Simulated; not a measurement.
# NbF6GdBa2, PBE: a self-consistent calculation at fixed positions

Program: an electronic-structure code (development build), plane waves with its own PAW datasets. The cell is a known structure type with other elements put in, at an estimated volume. It was generated, and needn't be a real material.

## Input

Lengths are in Å, energies in eV and positions fractional. Keys for the starting density, mixing and convergence are left out.

```yaml
crystal:
  lattice:
    - [0.0, 6.22793198, 0.0]
    - [6.22793198, 0.0, 0.0]
    - [3.11396599, 3.11396599, -4.42289245]
  atoms:
    - { symbol: Nb, position: [0.5, 0.5, 0.0], spin: 1.0 }
    - { symbol: F, position: [0.269, 0.269, 0.462], spin: 0.0 }
    - { symbol: F, position: [0.731, 0.731, 0.538], spin: 0.0 }
    - { symbol: Gd, position: [0.0, 0.0, 0.0], spin: 7.0 }
    - { symbol: F, position: [0.3, 0.242, 0.0], spin: 0.0 }
    - { symbol: F, position: [0.242, 0.7, 0.0], spin: 0.0 }
    - { symbol: F, position: [0.7, 0.758, 0.0], spin: 0.0 }
    - { symbol: F, position: [0.758, 0.3, 0.0], spin: 0.0 }
    - { symbol: Ba, position: [0.75, 0.25, 0.5], spin: 0.0 }
    - { symbol: Ba, position: [0.25, 0.75, 0.5], spin: 0.0 }
kpoints:
  mp_grid: { grid: [4, 4, 4], shift: [0.0, 0.0, 0.5] }
magnetization:
  spin_polarized: true
scf:
  occupations: { method: fermi_dirac }
hamiltonian:
  pseudopotentials: { kind: paw }
  xc: pbe
basis:
  ecutwfc: 420
```

## Result

- Free energy: -30640.3269 eV per cell, -3064.0327 eV per atom (its zero depends on the PAW datasets)
- Energy extrapolated to zero smearing: -30640.1431 eV per cell
- Valence electrons: 93
- k-points at the start of the run: 12
- Spin: collinear
- Total spin moment of the cell: about 11.8 μB

Electrons near each atom are the smooth valence density's integral over a sphere (radii in Å: Nb 1.40, F 0.96, Gd 1.40, Ba 1.40). The spheres may overlap, only waves up to 11 Å⁻¹ are summed, and the values aren't ionic charges. The spin moments are the program's own, from other spheres that don't overlap.

| Atom | Electrons | Spin moment, μB |
|---|---|---|
| Nb 1 | 11.98 | 1.14 |
| F 2 | 6.74 | 0.06 |
| F 3 | 6.74 | 0.06 |
| Gd 4 | 15.90 | 6.77 |
| F 5 | 6.75 | 0.06 |
| F 6 | 6.75 | 0.06 |
| F 7 | 6.75 | 0.06 |
| F 8 | 6.75 | 0.06 |
| Ba 9 | 7.41 | 0.20 |
| Ba 10 | 7.41 | 0.20 |

Long-wave Fourier components of the smooth valence density, as its integral over the cell times exp(-iG·r), in electrons:

| h k l | d, Å | Re | Im |
|---|---|---|---|
| 0 1 0 | 5.092 | -0.52 | 0.00 |
| 0 1 1 | 5.092 | -0.52 | 0.00 |
| 1 0 0 | 5.092 | -0.52 | 0.00 |
| 1 0 1 | 5.092 | -0.52 | 0.00 |
| 0 0 1 | 4.423 | 24.2 | 0.00 |
| 1 1 1 | 4.404 | 23.5 | 0.00 |
| 1 -1 0 | 4.404 | 23.5 | 0.00 |
| 1 1 0 | 3.121 | 14.2 | 0.00 |
| 1 1 2 | 3.121 | 14.2 | 0.00 |
| 1 -1 1 | 3.121 | 14.2 | 0.00 |
| 1 -1 -1 | 3.121 | 14.2 | 0.00 |
| 0 2 1 | 3.114 | 16.3 | 0.00 |
| 2 0 1 | 3.114 | 16.3 | 0.00 |
| 0 1 2 | 2.665 | 4.39 | 0.00 |

This state isn't known to be the ground state.
